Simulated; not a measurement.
# Rb2O6N, r2SCAN: a self-consistent calculation at fixed positions

Program: an electronic-structure code (development build), plane waves with its own PAW datasets. The cell is a crystal's, with a point defect. It was generated, and needn't be a real material.

## Input

Lengths are in Å, energies in eV and positions fractional. Keys for the starting density, mixing and convergence are left out.

```yaml
crystal:
  lattice:
    - [5.883214, -0.164525, 0.111652]
    - [-0.150415, 5.289435, 0.034486]
    - [0.094531, 0.031937, 5.000984]
  atoms:
    - { symbol: Rb, position: [0.016683, 0.489469, 0.613516] }
    - { symbol: Rb, position: [0.512358, 0.986608, 0.400524] }
    - { symbol: O, position: [0.991854, 0.00961, 0.258214] }
    - { symbol: O, position: [0.506595, 0.498823, 0.742253] }
    - { symbol: O, position: [0.175623, 0.018958, 0.86276] }
    - { symbol: O, position: [0.800921, 0.998497, 0.84137] }
    - { symbol: O, position: [0.698561, 0.488739, 0.111189] }
    - { symbol: O, position: [0.304647, 0.504142, 0.127281] }
    - { symbol: "N", position: [0.488358, 0.515682, 0.008062] }
kpoints:
  mp_grid: { grid: [3, 4, 4], shift: [0.5, 0.5, 0.5] }
magnetization:
  spin_polarized: false
scf:
  occupations: { method: fermi_dirac }
  lower_state_search: "off"
hamiltonian:
  pseudopotentials: { kind: paw }
  xc: r2scan
basis:
  ecutwfc: 500
```

## Result

- Free energy: -10336.4425 eV per cell, -1148.4936 eV per atom (its zero depends on the PAW datasets)
- Energy extrapolated to zero smearing: -10336.3030 eV per cell
- Valence electrons: 59
- k-points at the start of the run: 24
- Spin: not polarised

Electrons near each atom are the smooth valence density's integral over a sphere (radii in Å: Rb 1.40, O 0.95, N 1.02). The spheres may overlap, only waves up to 11 Å⁻¹ are summed, and the values aren't ionic charges.

| Atom | Electrons |
|---|---|
| Rb 1 | 7.46 |
| Rb 2 | 7.45 |
| O 3 | 5.17 |
| O 4 | 5.80 |
| O 5 | 5.16 |
| O 6 | 5.17 |
| O 7 | 5.71 |
| O 8 | 6.02 |
| N 9 | 6.27 |

Long-wave Fourier components of the smooth valence density, as its integral over the cell times exp(-iG·r), in electrons:

| h k l | d, Å | Re | Im |
|---|---|---|---|
| 1 0 0 | 5.873 | -3.47 | 0.46 |
| 0 1 0 | 5.283 | -4.33 | -0.68 |
| 0 0 1 | 4.998 | 7.58 | 1.56 |
| 1 -1 0 | 4.043 | 9.78 | 3.25 |
| 1 0 1 | 3.881 | -3.47 | 2.08 |
| 1 1 0 | 3.821 | 9.50 | -0.02 |
| 1 0 -1 | 3.736 | -2.89 | -2.12 |
| 0 1 1 | 3.657 | -4.53 | -1.97 |
| 0 1 -1 | 3.605 | -5.51 | 1.39 |
| 1 -1 1 | 3.167 | 13.8 | -0.14 |
| 1 -1 -1 | 3.120 | 13.2 | -2.12 |
| 1 1 1 | 3.089 | 13.3 | -1.17 |
| 1 1 -1 | 2.985 | 13.0 | -0.45 |
| 2 0 0 | 2.937 | 6.31 | -1.75 |

This state isn't known to be the ground state.
